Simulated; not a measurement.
# Sr6Ge4N4, r2SCAN: a self-consistent calculation at fixed positions

Program: an electronic-structure code (development build), plane waves with its own PAW datasets. The cell is strained, with displaced atoms. It was generated, and needn't be a real material.

## Input

Lengths are in Å, energies in eV and positions fractional. Keys for the starting density, mixing and convergence are left out.

```yaml
crystal:
  lattice:
    - [9.130947, 0.054379, -0.200629]
    - [0.023378, 4.029208, -0.007389]
    - [-3.918104, -0.039126, 9.110902]
  atoms:
    - { symbol: Sr, position: [0.323235, 0.271767, 0.939396] }
    - { symbol: Sr, position: [0.67859, 0.758486, 0.047656] }
    - { symbol: Sr, position: [0.512605, 0.252898, 0.646003] }
    - { symbol: Sr, position: [0.475162, 0.761206, 0.329193] }
    - { symbol: Sr, position: [0.124098, 0.280841, 0.351602] }
    - { symbol: Sr, position: [0.876981, 0.751998, 0.642206] }
    - { symbol: Ge, position: [0.742836, 0.23449, 0.351522] }
    - { symbol: Ge, position: [0.257498, 0.765151, 0.672698] }
    - { symbol: Ge, position: [0.899301, 0.203402, 0.939732] }
    - { symbol: Ge, position: [0.087277, 0.789697, 0.043964] }
    - { symbol: "N", position: [0.674592, 0.265879, 0.516159] }
    - { symbol: "N", position: [0.303273, 0.735389, 0.471639] }
    - { symbol: "N", position: [0.567807, 0.21871, 0.174014] }
    - { symbol: "N", position: [0.433659, 0.738889, 0.801592] }
kpoints:
  mp_grid: { grid: [2, 5, 2], shift: [0.5, 0.0, 0.0] }
magnetization:
  spin_polarized: false
scf:
  occupations: { method: fermi_dirac }
  lower_state_search: "off"
hamiltonian:
  pseudopotentials: { kind: paw }
  xc: r2scan
basis:
  ecutwfc: 500
```

## Result

- Free energy: -40090.5153 eV per cell, -2863.6082 eV per atom (its zero depends on the PAW datasets)
- Energy extrapolated to zero smearing: -40090.4707 eV per cell
- Valence electrons: 136
- k-points at the start of the run: 10
- Spin: not polarised

Electrons near each atom are the smooth valence density's integral over a sphere (radii in Å: Sr 1.40, Ge 1.40, N 1.02). The spheres may overlap, only waves up to 11 Å⁻¹ are summed, and the values aren't ionic charges.

| Atom | Electrons |
|---|---|
| Sr 1 | 8.07 |
| Sr 2 | 8.04 |
| Sr 3 | 8.16 |
| Sr 4 | 8.11 |
| Sr 5 | 8.07 |
| Sr 6 | 8.02 |
| Ge 7 | 13.47 |
| Ge 8 | 13.95 |
| Ge 9 | 12.94 |
| Ge 10 | 12.93 |
| N 11 | 4.80 |
| N 12 | 4.73 |
| N 13 | 4.85 |
| N 14 | 5.12 |

Long-wave Fourier components of the smooth valence density, as the integral over the cell of the density times exp(-iG·r), in electrons:

| h k l | d, Å | Re | Im |
|---|---|---|---|
| 0 0 1 | 9.023 | 1.39 | 1.99 |
| 1 0 0 | 8.309 | -4.50 | 0.03 |
| 1 0 -1 | 7.982 | 2.69 | -0.99 |
| 1 0 1 | 5.140 | 28.6 | 0.55 |
| 1 0 -2 | 4.910 | 22.2 | 2.45 |
| 2 0 -1 | 4.561 | 39.4 | 1.26 |
| 0 0 2 | 4.511 | 12.7 | 3.03 |
| 2 0 0 | 4.154 | -9.17 | 0.86 |
| 0 1 0 | 4.029 | 6.58 | 0.38 |
| 2 0 -2 | 3.991 | 9.92 | 1.28 |
| 0 1 -1 | 3.683 | 18.4 | 2.39 |
| 0 1 1 | 3.674 | -7.49 | 1.68 |
| 1 1 0 | 3.639 | 30.6 | 3.82 |
| 1 1 -1 | 3.614 | -3.55 | -2.49 |

This state isn't known to be the ground state.
